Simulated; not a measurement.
# SbLu, PBE with spin-orbit coupling: a self-consistent calculation at fixed positions

Program: an electronic-structure code (development build), plane waves with its own PAW datasets. The cell is a known structure type with other elements put in, then strained and with its atoms displaced. It was generated, and needn't be a real material.

## Input

Lengths are in Å, energies in eV and positions fractional. Keys for the starting density, mixing and convergence are left out.

```yaml
crystal:
  lattice:
    - [-0.006561, 2.92415, 2.926355]
    - [2.918465, -0.010942, 2.930736]
    - [2.917017, 2.927083, -0.009494]
  atoms:
    - { symbol: Sb, position: [0.517082, 0.437544, 0.582679] }
    - { symbol: Lu, position: [0.064226, 0.981342, 0.929445] }
kpoints:
  mp_grid: { grid: [5, 5, 5], shift: [0.5, 0.5, 0.5] }
magnetization:
  noncollinear: true
  spin_orbit: true
scf:
  occupations: { method: fermi_dirac }
hamiltonian:
  pseudopotentials: { kind: paw_fr }
  xc: pbe
basis:
  ecutwfc: 420
```

## Result

- Free energy: -21237.3323 eV per cell, -10618.6662 eV per atom (its zero depends on the PAW datasets)
- Energy extrapolated to zero smearing: -21237.3307 eV per cell
- Valence electrons: 40
- k-points at the start of the run: 63
- Spin: spinor wavefunctions, with every site's spin moment under 0.01 μB

Electrons near each atom are the smooth valence density's integral over a sphere (radii in Å: Sb 1.40, Lu 1.40). The spheres may overlap, only waves up to 11 Å⁻¹ are summed, and the values aren't ionic charges.

| Atom | Electrons |
|---|---|
| Sb 1 | 13.56 |
| Lu 2 | 23.09 |

Long-wave Fourier components of the smooth valence density, as its integral over the cell times exp(-iG·r), in electrons:

| h k l | d, Å | Re | Im |
|---|---|---|---|
| 0 1 0 | 3.388 | 9.10 | -1.64 |
| 0 0 1 | 3.386 | 8.01 | 12.8 |
| 1 0 0 | 3.381 | 7.06 | -6.15 |
| 1 1 1 | 3.371 | 8.52 | 5.16 |
| 1 1 0 | 2.933 | 24.7 | -2.31 |
| 1 0 1 | 2.931 | 24.0 | -4.47 |
| 0 1 1 | 2.921 | 22.9 | 7.86 |
| 0 1 -1 | 2.078 | 16.1 | 0.63 |
| 1 -1 0 | 2.072 | 16.6 | -9.35 |
| 1 0 -1 | 2.072 | 14.2 | -7.32 |
| 2 1 1 | 2.068 | 18.3 | -5.19 |
| 1 2 1 | 2.068 | 18.4 | 4.46 |
| 1 1 2 | 2.066 | 15.1 | 3.19 |
| 1 1 -1 | 1.771 | 4.78 | -10.9 |

This state isn't known to be the ground state.
